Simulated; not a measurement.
# Fe2N4C2, CAM-B3LYP: a self-consistent calculation at fixed positions

Program: an electronic-structure code (development build), plane waves with its own PAW datasets. The cell is strained, with displaced atoms. It was generated, and needn't be a real material.

## Input

Lengths are in Å, energies in eV and positions fractional. Keys for the starting density, mixing and convergence are left out.

```yaml
crystal:
  lattice:
    - [1.602006, 2.744844, -0.030536]
    - [-1.554038, 2.71715, -0.000142]
    - [-0.087407, -0.050937, 9.6938]
  atoms:
    - { symbol: Fe, position: [0.994481, 0.005982, 0.491354] }
    - { symbol: Fe, position: [0.99078, 0.975873, 0.008847] }
    - { symbol: "N", position: [0.678815, 0.678054, 0.370214] }
    - { symbol: "N", position: [0.360309, 0.351907, 0.872351] }
    - { symbol: "N", position: [0.667343, 0.662355, 0.117726] }
    - { symbol: "N", position: [0.343473, 0.307328, 0.620207] }
    - { symbol: C, position: [0.681017, 0.695847, 0.248794] }
    - { symbol: C, position: [0.324876, 0.31736, 0.741031] }
kpoints:
  mp_grid: { grid: [5, 5, 1], shift: [0, 0, 0] }
magnetization:
  spin_polarized: false
scf:
  occupations: { method: fermi_dirac }
hamiltonian:
  pseudopotentials: { kind: paw }
  xc: cam_b3lyp
basis:
  ecutwfc: 420
```

## Result

The hybrid ran on the mesh above. Its free energy and density were then corrected to a 6×7×2 mesh, by adding the change that a BLYP run showed between the two meshes.

- Free energy: -11015.1761 eV per cell, -1376.8970 eV per atom (its zero depends on the PAW datasets)
- Valence electrons: 60
- k-points at the start of the run: 13
- Spin: not polarised

Electrons near each atom are the smooth valence density's integral over a sphere (radii in Å: Fe 1.40, N 1.02, C 1.06). The spheres may overlap, only waves up to 11 Å⁻¹ are summed, and the values aren't ionic charges.

| Atom | Electrons |
|---|---|
| Fe 1 | 15.48 |
| Fe 2 | 15.59 |
| N 3 | 5.51 |
| N 4 | 5.24 |
| N 5 | 5.34 |
| N 6 | 5.50 |
| C 7 | 5.20 |
| C 8 | 5.19 |

Long-wave Fourier components of the smooth valence density, as the integral over the cell of the density times exp(-iG·r), in electrons:

| h k l | d, Å | Re | Im |
|---|---|---|---|
| 0 0 1 | 9.692 | -0.03 | -1.64 |
| 0 0 2 | 4.846 | 21.6 | -0.40 |
| 0 0 3 | 3.231 | 0.52 | -3.87 |
| 1 0 0 | 2.753 | 13.2 | 1.59 |
| 1 1 0 | 2.731 | 12.7 | 2.75 |
| 0 1 0 | 2.712 | 13.9 | 1.33 |
| 1 0 -1 | 2.663 | -10.9 | 2.50 |
| 1 1 -1 | 2.636 | 10.8 | 2.41 |
| 1 0 1 | 2.633 | 10.2 | -1.17 |
| 1 1 1 | 2.621 | -9.02 | 1.73 |
| 0 1 1 | 2.619 | 10.0 | 1.26 |
| 0 1 -1 | 2.604 | -11.5 | 3.81 |
| 0 0 4 | 2.423 | 11.2 | -1.10 |
| 1 0 -2 | 2.416 | 21.5 | 0.88 |

This state isn't known to be the ground state. Spin polarisation was switched off, and a magnetic state may lie much lower.
